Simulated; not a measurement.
# Bi2Ba2S8Co2, PBE: a self-consistent calculation at fixed positions

Program: an electronic-structure code (development build), plane waves with its own PAW datasets. The cell is a known structure type with other elements put in, at an estimated volume. It was generated, and needn't be a real material.

## Input

Lengths are in Å, energies in eV and positions fractional. Keys for the starting density, mixing and convergence are left out.

```yaml
crystal:
  lattice:
    - [0.0, 6.350116, 0.0]
    - [7.619793, -3.175058, 0.0]
    - [1.54591, 0.0, -7.528391]
  atoms:
    - { symbol: Bi, position: [0.4535, 0.907, 0.2573] }
    - { symbol: Bi, position: [0.5465, 0.093, 0.7427] }
    - { symbol: Ba, position: [0.81908, 0.63816, 0.69226] }
    - { symbol: Ba, position: [0.18092, 0.36184, 0.30774] }
    - { symbol: S, position: [0.3411, 0.6822, 0.5497] }
    - { symbol: S, position: [0.6589, 0.3178, 0.4503] }
    - { symbol: S, position: [0.9657, 0.9314, 0.3195] }
    - { symbol: S, position: [0.0343, 0.0686, 0.6805] }
    - { symbol: S, position: [0.61098, 0.71916, 0.0688] }
    - { symbol: S, position: [0.89182, 0.28084, 0.9312] }
    - { symbol: S, position: [0.38902, 0.28084, 0.9312] }
    - { symbol: S, position: [0.10818, 0.71916, 0.0688] }
    - { symbol: Co, position: [0.8969, 0.7938, 0.1556] }
    - { symbol: Co, position: [0.1031, 0.2062, 0.8444] }
kpoints:
  mp_grid: { grid: [3, 3, 3], shift: [0.0, 0.0, 0.5] }
magnetization:
  spin_polarized: false
scf:
  occupations: { method: cold, width: 0.2209 }
  lower_state_search: "off"
hamiltonian:
  pseudopotentials: { kind: paw }
  xc: pbe
basis:
  ecutwfc: 420
```

## Result

- Free energy: -54164.5322 eV per cell, -3868.8952 eV per atom (its zero depends on the PAW datasets)
- Energy extrapolated to zero smearing: -54164.5346 eV per cell
- Valence electrons: 132
- k-points at the start of the run: 10
- Spin: not polarised

Electrons near each atom are the smooth valence density's integral over a sphere (radii in Å: Bi 1.40, Ba 1.40, S 1.32, Co 1.39). The spheres may overlap, only waves up to 11 Å⁻¹ are summed, and the values aren't ionic charges.

| Atom | Electrons |
|---|---|
| Bi 1 | 12.63 |
| Bi 2 | 12.63 |
| Ba 3 | 7.31 |
| Ba 4 | 7.31 |
| S 5 | 5.25 |
| S 6 | 5.25 |
| S 7 | 5.90 |
| S 8 | 5.90 |
| S 9 | 5.75 |
| S 10 | 5.75 |
| S 11 | 5.75 |
| S 12 | 5.75 |
| Co 13 | 18.55 |
| Co 14 | 18.55 |

Long-wave Fourier components of the smooth valence density, as its integral over the cell times exp(-iG·r), in electrons:

| h k l | d, Å | Re | Im |
|---|---|---|---|
| 0 0 1 | 7.528 | 15.6 | 0.00 |
| 0 1 0 | 7.464 | 21.3 | 0.00 |
| 0 1 1 | 5.930 | 41.0 | 0.00 |
| 1 0 0 | 5.843 | 11.7 | 0.00 |
| 1 -1 0 | 5.843 | 11.7 | 0.00 |
| 0 1 -1 | 4.836 | -31.6 | 0.00 |
| 1 0 1 | 4.803 | 15.6 | 0.00 |
| 1 -1 -1 | 4.803 | 15.6 | 0.00 |
| 1 0 -1 | 4.449 | 10.7 | 0.00 |
| 1 -1 1 | 4.449 | 10.7 | 0.00 |
| 1 1 0 | 3.917 | -19.2 | 0.00 |
| 1 -2 0 | 3.917 | -19.2 | 0.00 |
| 0 0 2 | 3.764 | -26.0 | 0.00 |
| 0 2 0 | 3.732 | -31.0 | 0.00 |

This state isn't known to be the ground state.
